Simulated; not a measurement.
# W8BrNd3, PBE: a self-consistent calculation at fixed positions

Program: an electronic-structure code (development build), plane waves with its own PAW datasets. The cell is a crystal's, with a point defect. It was generated, and needn't be a real material.

## Input

Lengths are in Å, energies in eV and positions fractional. Keys for the starting density, mixing and convergence are left out.

```yaml
crystal:
  lattice:
    - [-4.082989, -0.10135, 4.146355]
    - [4.167957, 0.015868, 4.231323]
    - [0.117218, 8.042646, -0.085482]
  atoms:
    - { symbol: W, position: [0.02909, 0.255006, 0.63934] }
    - { symbol: W, position: [0.482587, 0.742505, 0.123148] }
    - { symbol: W, position: [0.229156, 0.511127, 0.865881] }
    - { symbol: W, position: [0.762713, 0.014435, 0.37556] }
    - { symbol: W, position: [0.218487, 0.014132, 0.377364] }
    - { symbol: W, position: [0.745232, 0.52895, 0.86455] }
    - { symbol: W, position: [0.996245, 0.739137, 0.622616] }
    - { symbol: W, position: [0.52637, 0.277579, 0.130367] }
    - { symbol: Br, position: [0.018641, 0.009623, 0.011336] }
    - { symbol: Nd, position: [0.499893, 0.49722, 0.499381] }
    - { symbol: Nd, position: [0.996217, 0.511524, 0.251896] }
    - { symbol: Nd, position: [0.47552, 0.028074, 0.764882] }
kpoints:
  mp_grid: { grid: [3, 3, 3], shift: [0.0, 0.5, 0.5] }
magnetization:
  spin_polarized: false
scf:
  occupations: { method: fermi_dirac }
  lower_state_search: "off"
hamiltonian:
  pseudopotentials: { kind: paw }
  xc: pbe
total_charge: -1
basis:
  ecutwfc: 420
```

## Result

- Free energy: -107826.2633 eV per cell, -8985.5219 eV per atom (its zero depends on the PAW datasets)
- Energy extrapolated to zero smearing: -107825.3292 eV per cell
- Valence electrons: 162
- k-points at the start of the run: 14
- Spin: not polarised

Electrons near each atom are the smooth valence density's integral over a sphere (radii in Å: W 1.40, Br 1.40, Nd 1.40). The spheres may overlap, only waves up to 11 Å⁻¹ are summed, and the values aren't ionic charges.

| Atom | Electrons |
|---|---|
| W 1 | 12.34 |
| W 2 | 12.24 |
| W 3 | 12.42 |
| W 4 | 12.29 |
| W 5 | 12.28 |
| W 6 | 12.28 |
| W 7 | 12.33 |
| W 8 | 12.26 |
| Br 9 | 5.94 |
| Nd 10 | 11.57 |
| Nd 11 | 11.57 |
| Nd 12 | 11.57 |

Long-wave Fourier components of the smooth valence density, as its integral over the cell times exp(-iG·r), in electrons:

| h k l | d, Å | Re | Im |
|---|---|---|---|
| 0 0 1 | 8.039 | -6.11 | 1.16 |
| 0 1 0 | 5.939 | -9.58 | -0.72 |
| 1 0 0 | 5.816 | -1.16 | -2.98 |
| 1 0 -1 | 4.793 | -20.4 | -8.39 |
| 0 1 1 | 4.790 | -14.5 | -7.77 |
| 0 1 -1 | 4.763 | -13.8 | 12.7 |
| 1 0 1 | 4.635 | -12.9 | 9.73 |
| 1 1 0 | 4.188 | -2.36 | -0.18 |
| 1 -1 0 | 4.123 | -0.89 | -3.89 |
| 0 0 2 | 4.019 | -8.43 | 1.39 |
| 1 1 -1 | 3.747 | -3.97 | 6.91 |
| 1 -1 -1 | 3.713 | -9.04 | 1.05 |
| 1 1 1 | 3.682 | -2.58 | -10.6 |
| 1 -1 1 | 3.626 | -6.15 | 0.18 |

This state isn't known to be the ground state.
